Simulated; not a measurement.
# Ga3H, r2SCAN: a self-consistent calculation at fixed positions

Program: an electronic-structure code (development build), plane waves with its own PAW datasets. The cell is a known structure type with other elements put in, at an estimated volume. It was generated, and needn't be a real material.

## Input

Lengths are in Å, energies in eV and positions fractional. Keys for the starting density, mixing and convergence are left out.

```yaml
crystal:
  lattice:
    - [3.817133, 0.0, 0.0]
    - [0.0, 3.817133, 0.0]
    - [0.0, 0.0, 3.817133]
  atoms:
    - { symbol: Ga, position: [0.0, 0.5, 0.5] }
    - { symbol: Ga, position: [0.5, 0.0, 0.5] }
    - { symbol: Ga, position: [0.5, 0.5, 0.0] }
    - { symbol: H, position: [0.0, 0.0, 0.0] }
kpoints:
  mp_grid: { grid: [5, 5, 5], shift: [0.0, 0.0, 0.0] }
magnetization:
  spin_polarized: false
scf:
  occupations: { method: methfessel_paxton, width: 0.0116 }
  lower_state_search: "off"
hamiltonian:
  pseudopotentials: { kind: paw }
  xc: r2scan
basis:
  ecutwfc: 500
```

## Result

- Free energy: -11384.5402 eV per cell, -2846.1350 eV per atom (its zero depends on the PAW datasets)
- Energy extrapolated to zero smearing: -11384.5401 eV per cell
- Valence electrons: 40
- k-points at the start of the run: 10
- Spin: not polarised

Electrons near each atom are the smooth valence density's integral over a sphere (radii in Å: Ga 1.40, H 0.66). The spheres may overlap, only waves up to 11 Å⁻¹ are summed, and the values aren't ionic charges.

| Atom | Electrons |
|---|---|
| Ga 1 | 12.14 |
| Ga 2 | 12.14 |
| Ga 3 | 12.14 |
| H 4 | 0.50 |

Long-wave Fourier components of the smooth valence density, as its integral over the cell times exp(-iG·r), in electrons:

| h k l | d, Å | Re | Im |
|---|---|---|---|
| 0 0 1 | 3.817 | -9.39 | 0.00 |
| 0 1 0 | 3.817 | -9.39 | 0.00 |
| 1 0 0 | 3.817 | -9.39 | 0.00 |
| 0 1 1 | 2.699 | -7.86 | 0.00 |
| 0 1 -1 | 2.699 | -7.86 | 0.00 |
| 1 0 1 | 2.699 | -7.86 | 0.00 |
| 1 0 -1 | 2.699 | -7.86 | 0.00 |
| 1 1 0 | 2.699 | -7.86 | 0.00 |
| 1 -1 0 | 2.699 | -7.86 | 0.00 |
| 1 1 1 | 2.204 | 22.8 | 0.00 |
| 1 1 -1 | 2.204 | 22.8 | 0.00 |
| 1 -1 1 | 2.204 | 22.8 | 0.00 |
| 1 -1 -1 | 2.204 | 22.8 | 0.00 |
| 0 0 2 | 1.909 | 20.3 | 0.00 |

This state isn't known to be the ground state.
